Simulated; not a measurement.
# CH4, LDA: a self-consistent calculation at fixed positions

Program: an electronic-structure code (development build), plane waves with its own PAW datasets. The system is an isolated atom, molecule or cluster in a periodic box.

## Input

Lengths are in Å, energies in eV and positions fractional. Keys for the starting density, mixing and convergence are left out.

```yaml
crystal:
  lattice:
    - [9.872103, 0.0, 0.0]
    - [0.0, 10.17703, 0.0]
    - [0.0, 0.0, 10.110099]
  atoms:
    - { symbol: C, position: [0.489571913, 0.496516511, 0.498355702] }
    - { symbol: H, position: [0.542240322, 0.587249708, 0.514192033] }
    - { symbol: H, position: [0.425499189, 0.479836423, 0.584517224] }
    - { symbol: H, position: [0.574500811, 0.412750292, 0.50268087] }
    - { symbol: H, position: [0.440804651, 0.47639753, 0.415482776] }
kpoints:
  mp_grid: { grid: [1, 1, 1], shift: [0.0, 0.0, 0.0] }
magnetization:
  spin_polarized: false
scf:
  occupations: { method: fermi_dirac }
  lower_state_search: "off"
hamiltonian:
  pseudopotentials: { kind: paw }
  xc: lda
basis:
  ecutwfc: 420
```

## Result

- Free energy: -305.7292 eV per cell, -61.1458 eV per atom (its zero depends on the PAW datasets)
- Energy extrapolated to zero smearing: -305.7292 eV per cell
- Valence electrons: 8
- k-points at the start of the run: 1
- Spin: not polarised

Electrons near each atom are the smooth valence density's integral over a sphere (radii in Å: C 1.06, H 0.66). The spheres may overlap, only waves up to 11 Å⁻¹ are summed, and the values aren't ionic charges.

| Atom | Electrons |
|---|---|
| C 1 | 4.62 |
| H 2 | 0.87 |
| H 3 | 0.86 |
| H 4 | 0.74 |
| H 5 | 0.99 |

Long-wave Fourier components of the smooth valence density, as its integral over the cell times exp(-iG·r), in electrons:

| h k l | d, Å | Re | Im |
|---|---|---|---|
| 0 1 0 | 10.177 | -7.38 | -0.34 |
| 0 0 1 | 10.110 | -7.40 | 0.06 |
| 1 0 0 | 9.872 | -7.34 | -0.35 |
| 0 1 1 | 7.173 | 6.79 | 0.26 |
| 0 1 -1 | 7.173 | 6.85 | 0.34 |
| 1 1 0 | 7.086 | 6.77 | 0.68 |
| 1 -1 0 | 7.086 | 6.77 | 0.13 |
| 1 0 1 | 7.063 | 6.81 | 0.21 |
| 1 0 -1 | 7.063 | 6.79 | 0.28 |
| 1 1 1 | 5.803 | -6.27 | -0.53 |
| 1 1 -1 | 5.803 | -6.29 | -0.56 |
| 1 -1 1 | 5.803 | -6.31 | -0.04 |
| 1 -1 -1 | 5.803 | -6.22 | -0.10 |
| 0 2 0 | 5.088 | 5.80 | 0.59 |

This state isn't known to be the ground state.
